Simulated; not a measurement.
# O6Ga2In2, PBE: a self-consistent calculation at fixed positions

Program: an electronic-structure code (development build), plane waves with its own PAW datasets. The cell is strained, with displaced atoms. It was generated, and needn't be a real material.

## Input

Lengths are in Å, energies in eV and positions fractional. Keys for the starting density, mixing and convergence are left out.

```yaml
crystal:
  lattice:
    - [1.652712, 2.806818, 0.021708]
    - [-1.599732, 2.77623, 0.024779]
    - [-0.011168, 0.097619, 11.699971]
  atoms:
    - { symbol: O, position: [0.334644, 0.329141, 0.089255] }
    - { symbol: O, position: [0.676629, 0.666276, 0.585092] }
    - { symbol: O, position: [0.334822, 0.349619, 0.406216] }
    - { symbol: O, position: [0.657162, 0.67321, 0.904765] }
    - { symbol: O, position: [0.009865, 0.975327, 0.253336] }
    - { symbol: O, position: [0.979188, 0.997908, 0.755446] }
    - { symbol: Ga, position: [0.338647, 0.323357, 0.251638] }
    - { symbol: Ga, position: [0.667277, 0.647329, 0.75108] }
    - { symbol: In, position: [0.011487, 0.978027, 0.999271] }
    - { symbol: In, position: [0.000963, 0.014979, 0.493342] }
kpoints:
  mp_grid: { grid: [6, 6, 2], shift: [0.5, 0.0, 0.5] }
magnetization:
  spin_polarized: false
scf:
  occupations: { method: gaussian, width: 0.2492 }
  lower_state_search: "off"
hamiltonian:
  pseudopotentials: { kind: paw }
  xc: pbe
basis:
  ecutwfc: 420
```

## Result

- Free energy: -22166.9611 eV per cell, -2216.6961 eV per atom (its zero depends on the PAW datasets)
- Energy extrapolated to zero smearing: -22166.9611 eV per cell
- Valence electrons: 88
- k-points at the start of the run: 36
- Spin: not polarised

Electrons near each atom are the smooth valence density's integral over a sphere (radii in Å: O 0.95, Ga 1.40, In 1.40). The spheres may overlap, only waves up to 11 Å⁻¹ are summed, and the values aren't ionic charges.

| Atom | Electrons |
|---|---|
| O 1 | 5.79 |
| O 2 | 5.78 |
| O 3 | 5.85 |
| O 4 | 5.82 |
| O 5 | 5.85 |
| O 6 | 5.85 |
| Ga 7 | 13.72 |
| Ga 8 | 13.68 |
| In 9 | 11.72 |
| In 10 | 11.79 |

Long-wave Fourier components of the smooth valence density, as the integral over the cell of the density times exp(-iG·r), in electrons:

| h k l | d, Å | Re | Im |
|---|---|---|---|
| 0 0 1 | 11.699 | -0.07 | -0.54 |
| 0 0 2 | 5.849 | -3.03 | 2.45 |
| 0 0 3 | 3.900 | -0.57 | -0.98 |
| 0 0 4 | 2.925 | 29.6 | -1.26 |
| 1 0 0 | 2.833 | 5.38 | -0.06 |
| 1 1 0 | 2.791 | 6.39 | 0.48 |
| 0 1 0 | 2.787 | 4.92 | 0.45 |
| 1 0 1 | 2.758 | -24.0 | -0.65 |
| 1 0 -1 | 2.749 | 23.3 | -0.74 |
| 1 1 1 | 2.725 | 22.9 | 1.43 |
| 0 1 1 | 2.717 | -21.2 | 0.09 |
| 0 1 -1 | 2.705 | 22.4 | 2.64 |
| 1 1 -1 | 2.704 | -22.9 | 0.24 |
| 1 0 2 | 2.557 | 10.1 | -0.47 |

This state isn't known to be the ground state.
